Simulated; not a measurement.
# Yb2Ir4, r2SCAN: a self-consistent calculation at fixed positions

Program: an electronic-structure code (development build), plane waves with its own PAW datasets. The cell matches entry 1523888 of the Crystallography Open Database, at 1.046 times its volume per atom.

## Input

Lengths are in Å, energies in eV and positions fractional. Keys for the starting density, mixing and convergence are left out.

```yaml
crystal:
  lattice:
    - [0.0, 3.791965, 3.791965]
    - [3.791965, 0.0, 3.791965]
    - [3.791965, 3.791965, 0.0]
  atoms:
    - { symbol: Yb, position: [0.0, 0.0, 0.0] }
    - { symbol: Yb, position: [0.25, 0.25, 0.25] }
    - { symbol: Ir, position: [0.625, 0.625, 0.625] }
    - { symbol: Ir, position: [0.125, 0.625, 0.625] }
    - { symbol: Ir, position: [0.625, 0.625, 0.125] }
    - { symbol: Ir, position: [0.625, 0.125, 0.625] }
kpoints:
  mp_grid: { grid: [4, 4, 4], shift: [0.0, 0.0, 0.0] }
magnetization:
  spin_polarized: false
scf:
  occupations: { method: cold, width: 0.0105 }
  lower_state_search: standard
hamiltonian:
  pseudopotentials: { kind: paw }
  xc: r2scan
basis:
  ecutwfc: 500
```

## Result

- Free energy: -75410.7976 eV per cell, -12568.4663 eV per atom (its zero depends on the PAW datasets)
- Energy extrapolated to zero smearing: -75410.7974 eV per cell
- Valence electrons: 116
- k-points at the start of the run: 8
- Spin: not polarised

Electrons near each atom are the smooth valence density's integral over a sphere (radii in Å: Yb 1.40, Ir 1.40). The spheres may overlap, only waves up to 11 Å⁻¹ are summed, and the values aren't ionic charges.

| Atom | Electrons |
|---|---|
| Yb 1 | 22.09 |
| Yb 2 | 22.09 |
| Ir 3 | 16.10 |
| Ir 4 | 16.10 |
| Ir 5 | 16.10 |
| Ir 6 | 16.10 |

Long-wave Fourier components of the smooth valence density, as its integral over the cell times exp(-iG·r), in electrons:

| h k l | d, Å | Re | Im |
|---|---|---|---|
| 0 0 1 | 4.379 | 1.09 | -1.09 |
| 0 1 0 | 4.379 | 1.09 | -1.09 |
| 1 0 0 | 4.379 | 1.09 | -1.09 |
| 1 1 1 | 4.379 | 1.09 | 1.09 |
| 0 1 -1 | 2.681 | 30.4 | 0.00 |
| 1 0 -1 | 2.681 | 30.4 | 0.00 |
| 1 1 2 | 2.681 | 30.4 | 0.00 |
| 1 2 1 | 2.681 | 30.4 | 0.00 |
| 1 -1 0 | 2.681 | 30.4 | 0.00 |
| 2 1 1 | 2.681 | 30.4 | 0.00 |
| 0 1 2 | 2.287 | 23.6 | 23.6 |
| 0 2 1 | 2.287 | 23.6 | 23.6 |
| 1 0 2 | 2.287 | 23.6 | 23.6 |
| 1 1 -1 | 2.287 | 23.6 | -23.6 |

This state isn't known to be the ground state.
